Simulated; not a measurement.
# C2PtInRb, a composed functional: a self-consistent calculation at fixed positions

Program: an electronic-structure code (development build), plane waves with its own PAW datasets. The cell is a crystal's, with a point defect. It was generated, and needn't be a real material.

## Input

Lengths are in Å, energies in eV and positions fractional. Keys for the starting density, mixing and convergence are left out.

```yaml
crystal:
  lattice:
    - [5.236666, 0.028454, 0.049239]
    - [-2.593691, 4.429022, -0.140833]
    - [0.047916, -0.130584, 4.912953]
  atoms:
    - { symbol: C, position: [0.970273, 0.98183, 0.383711] }
    - { symbol: C, position: [0.019603, 0.0002, 0.647966] }
    - { symbol: Pt, position: [0.975695, 0.953539, 0.000825] }
    - { symbol: In, position: [0.356349, 0.692644, 0.30303] }
    - { symbol: Rb, position: [0.656191, 0.339983, 0.702239] }
kpoints:
  mp_grid: { grid: [4, 4, 4], shift: [0.0, 0.0, 0.0] }
magnetization:
  spin_polarized: false
scf:
  occupations: { method: tetrahedron }
  lower_state_search: "off"
hamiltonian:
  pseudopotentials: { kind: paw }
  xc: { exchange: { b88: 0.13, rpw86: 0.87 }, correlation: lyp }
basis:
  ecutwfc: 420
```

## Result

- Free energy: -22028.5612 eV per cell, -4405.7122 eV per atom (its zero depends on the PAW datasets)
- Valence electrons: 48
- k-points at the start of the run: 36
- Spin: not polarised

Electrons near each atom are the smooth valence density's integral over a sphere (radii in Å: C 1.06, Pt 1.40, In 1.40, Rb 1.40). The spheres may overlap, only waves up to 11 Å⁻¹ are summed, and the values aren't ionic charges.

| Atom | Electrons |
|---|---|
| C 1 | 4.35 |
| C 2 | 4.57 |
| Pt 3 | 17.65 |
| In 4 | 11.32 |
| Rb 5 | 7.51 |

Long-wave Fourier components of the smooth valence density, as its integral over the cell times exp(-iG·r), in electrons:

| h k l | d, Å | Re | Im |
|---|---|---|---|
| 0 0 1 | 4.907 | 5.09 | -3.11 |
| 1 0 0 | 4.533 | 11.0 | -0.32 |
| 1 -1 0 | 4.487 | 12.9 | 0.76 |
| 0 1 0 | 4.438 | 13.2 | 8.52 |
| 1 -1 1 | 3.385 | 21.6 | -0.18 |
| 0 1 -1 | 3.382 | -1.75 | 1.24 |
| 1 0 -1 | 3.346 | 20.1 | 0.01 |
| 1 0 1 | 3.313 | 1.41 | 5.18 |
| 1 -1 -1 | 3.242 | -0.92 | -5.03 |
| 0 1 1 | 3.208 | 20.2 | 2.44 |
| 2 -1 0 | 2.618 | 23.1 | -0.09 |
| 1 1 0 | 2.589 | 21.7 | 2.43 |
| 1 -2 0 | 2.563 | 21.7 | -2.48 |
| 0 0 2 | 2.454 | 1.07 | 2.11 |

This state isn't known to be the ground state.
